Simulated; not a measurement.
# Co2P2, PBE: a self-consistent calculation at fixed positions

Program: an electronic-structure code (development build), plane waves with its own PAW datasets. The cell is a known structure type with other elements put in, at an estimated volume. It was generated, and needn't be a real material.

## Input

Lengths are in Å, energies in eV and positions fractional. Keys for the starting density, mixing and convergence are left out.

```yaml
crystal:
  lattice:
    - [4.94738325, 2.47369163, 2.47369163]
    - [2.47369163, 4.94738325, 2.47369163]
    - [2.47369163, 2.47369163, 4.94738325]
  atoms:
    - { symbol: Co, position: [0.0, 0.0, 0.0], spin: 4.0 }
    - { symbol: Co, position: [0.5, 0.5, 0.5], spin: 4.0 }
    - { symbol: P, position: [0.25, 0.25, 0.25] }
    - { symbol: P, position: [0.75, 0.75, 0.75] }
kpoints:
  mp_grid: { grid: [6, 6, 6], shift: [0.5, 0.5, 0.5] }
magnetization:
  spin_polarized: true
scf:
  occupations: { method: fermi_dirac, width: 0.0107 }
hamiltonian:
  pseudopotentials: { kind: paw }
  xc: pbe
basis:
  ecutwfc: 420
```

## Result

- Free energy: -11762.9385 eV per cell, -2940.7346 eV per atom (its zero depends on the PAW datasets)
- Energy extrapolated to zero smearing: -11762.9371 eV per cell
- Valence electrons: 44
- k-points at the start of the run: 28
- Spin: collinear
- Total spin moment of the cell: about 2.2 μB

Electrons near each atom are the smooth valence density's integral over a sphere (radii in Å: Co 1.39, P 1.39). The spheres may overlap, only waves up to 11 Å⁻¹ are summed, and the values aren't ionic charges. The spin moments are the program's own, from other spheres that don't overlap.

| Atom | Electrons | Spin moment, μB |
|---|---|---|
| Co 1 | 16.59 | 1.02 |
| Co 2 | 16.59 | 1.02 |
| P 3 | 4.42 | 0.03 |
| P 4 | 4.42 | 0.03 |

Long-wave Fourier components of the smooth valence density, as its integral over the cell times exp(-iG·r), in electrons:

| h k l | d, Å | Re | Im |
|---|---|---|---|
| 2 2 2 | 2.856 | 21.4 | 0.00 |
| 0 1 1 | 2.856 | 21.4 | 0.00 |
| 1 1 0 | 2.856 | 21.4 | 0.00 |
| 1 0 1 | 2.856 | 21.4 | 0.00 |
| 1 2 1 | 2.474 | 24.3 | 0.00 |
| 1 1 2 | 2.474 | 24.3 | 0.00 |
| 2 1 1 | 2.474 | 24.3 | 0.00 |
| 2 3 3 | 1.749 | 16.9 | 0.00 |
| 3 3 2 | 1.749 | 16.9 | 0.00 |
| 3 2 3 | 1.749 | 16.9 | 0.00 |
| 0 1 -1 | 1.749 | 16.9 | 0.00 |
| 1 0 -1 | 1.749 | 16.9 | 0.00 |
| 1 -1 0 | 1.749 | 16.9 | 0.00 |
| 3 3 4 | 1.492 | 14.5 | 0.00 |

This state isn't known to be the ground state.
